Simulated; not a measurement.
# Mo2V2O2, a composed functional: a self-consistent calculation at fixed positions

Program: an electronic-structure code (development build), plane waves with its own PAW datasets. The cell is a known structure type with other elements put in, at an estimated volume. It was generated, and needn't be a real material.

## Input

Lengths are in Å, energies in eV and positions fractional. Keys for the starting density, mixing and convergence are left out.

```yaml
crystal:
  lattice:
    - [3.130366, 0.0, 0.0]
    - [0.0, 3.130366, 0.0]
    - [0.0, 0.0, 7.183219]
  atoms:
    - { symbol: Mo, position: [0.25, 0.25, 0.649] }
    - { symbol: Mo, position: [0.75, 0.75, 0.351] }
    - { symbol: V, position: [0.25, 0.25, 0.206] }
    - { symbol: V, position: [0.75, 0.75, 0.794] }
    - { symbol: O, position: [0.75, 0.25, 0.0] }
    - { symbol: O, position: [0.25, 0.75, 0.0] }
kpoints:
  mp_grid: { grid: [6, 6, 3], shift: [0.0, 0.0, 0.0] }
magnetization:
  spin_polarized: false
scf:
  occupations: { method: fermi_dirac, width: 0.0567 }
  lower_state_search: "off"
hamiltonian:
  pseudopotentials: { kind: paw }
  xc:
    exchange: { pbe: { weight: 1.0, kappa: 1.251, mu: 0.1799 } }
    correlation: { pbe: { weight: 1.0, beta: 0.0527 } }
basis:
  ecutwfc: 420
```

## Result

- Free energy: -16812.7099 eV per cell, -2802.1183 eV per atom (its zero depends on the PAW datasets)
- Energy extrapolated to zero smearing: -16812.6841 eV per cell
- Valence electrons: 66
- k-points at the start of the run: 20
- Spin: not polarised

Electrons near each atom are the smooth valence density's integral over a sphere (radii in Å: Mo 1.40, V 1.40, O 0.95). The spheres may overlap, only waves up to 11 Å⁻¹ are summed, and the values aren't ionic charges.

| Atom | Electrons |
|---|---|
| Mo 1 | 12.88 |
| Mo 2 | 12.88 |
| V 3 | 12.90 |
| V 4 | 12.90 |
| O 5 | 5.58 |
| O 6 | 5.58 |

Long-wave Fourier components of the smooth valence density, as its integral over the cell times exp(-iG·r), in electrons:

| h k l | d, Å | Re | Im |
|---|---|---|---|
| 0 0 1 | 7.183 | 3.03 | 0.00 |
| 0 0 2 | 3.592 | -11.7 | 0.00 |
| 0 1 1 | 2.870 | -3.74 | 0.00 |
| 0 1 -1 | 2.870 | 3.74 | 0.00 |
| 1 0 1 | 2.870 | -3.74 | 0.00 |
| 1 0 -1 | 2.870 | 3.74 | 0.00 |
| 0 0 3 | 2.394 | 8.62 | 0.00 |
| 0 1 2 | 2.360 | -18.1 | 0.00 |
| 0 1 -2 | 2.360 | 18.1 | 0.00 |
| 1 0 2 | 2.360 | -18.1 | 0.00 |
| 1 0 -2 | 2.360 | 18.1 | 0.00 |
| 1 1 0 | 2.213 | -16.1 | 0.00 |
| 1 -1 0 | 2.213 | 16.1 | 0.00 |
| 1 1 1 | 2.115 | 8.78 | 0.00 |

This state isn't known to be the ground state.
